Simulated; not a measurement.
# Ni4Hf2, a composed functional: a self-consistent calculation at fixed positions

Program: an electronic-structure code (development build), plane waves with its own PAW datasets. The cell is strained, with displaced atoms. It was generated, and needn't be a real material.

## Input

Lengths are in Å, energies in eV and positions fractional. Keys for the starting density, mixing and convergence are left out.

```yaml
crystal:
  lattice:
    - [0.066006, 3.491843, 3.459715]
    - [3.51844, 0.010067, 3.515654]
    - [3.479006, 3.508348, 0.049501]
  atoms:
    - { symbol: Ni, position: [0.620436, 0.635347, 0.621084] }
    - { symbol: Ni, position: [0.137605, 0.613669, 0.611605] }
    - { symbol: Ni, position: [0.599692, 0.641007, 0.132729] }
    - { symbol: Ni, position: [0.61905, 0.137838, 0.627277] }
    - { symbol: Hf, position: [0.004429, 0.985743, 0.011927] }
    - { symbol: Hf, position: [0.246931, 0.270751, 0.224887] }
kpoints:
  mp_grid: { grid: [5, 5, 5], shift: [0.5, 0.0, 0.0] }
magnetization:
  spin_polarized: false
scf:
  occupations: { method: methfessel_paxton, width: 0.0121 }
  lower_state_search: "off"
hamiltonian:
  pseudopotentials: { kind: paw }
  xc:
    exchange: { pbe: { weight: 1.0, kappa: 0.825, mu: 0.106 } }
    correlation: lyp
basis:
  ecutwfc: 420
```

## Result

- Free energy: -54265.8268 eV per cell, -9044.3045 eV per atom (its zero depends on the PAW datasets)
- Energy extrapolated to zero smearing: -54265.8267 eV per cell
- Valence electrons: 124
- k-points at the start of the run: 63
- Spin: not polarised

Electrons near each atom are the smooth valence density's integral over a sphere (radii in Å: Ni 1.38, Hf 1.40). The spheres may overlap, only waves up to 11 Å⁻¹ are summed, and the values aren't ionic charges.

| Atom | Electrons |
|---|---|
| Ni 1 | 18.01 |
| Ni 2 | 18.05 |
| Ni 3 | 18.05 |
| Ni 4 | 18.01 |
| Hf 5 | 23.98 |
| Hf 6 | 23.98 |

Long-wave Fourier components of the smooth valence density, as its integral over the cell times exp(-iG·r), in electrons:

| h k l | d, Å | Re | Im |
|---|---|---|---|
| 1 1 1 | 4.060 | -1.71 | -1.93 |
| 0 1 0 | 4.045 | -3.78 | 3.35 |
| 0 0 1 | 3.983 | 0.35 | -1.56 |
| 1 0 0 | 3.958 | -4.07 | -2.66 |
| 1 0 1 | 3.495 | -0.38 | -5.40 |
| 0 1 1 | 3.464 | 5.22 | -0.28 |
| 1 1 0 | 3.462 | 1.14 | 3.31 |
| 1 2 1 | 2.487 | 29.9 | 3.22 |
| 1 1 2 | 2.470 | 29.4 | 3.10 |
| 0 1 -1 | 2.462 | 29.0 | -1.60 |
| 2 1 1 | 2.457 | 29.5 | 1.99 |
| 1 -1 0 | 2.451 | 29.2 | 5.12 |
| 1 0 -1 | 2.412 | 29.6 | -1.19 |
| 2 1 2 | 2.113 | 33.2 | -27.3 |

This state isn't known to be the ground state.
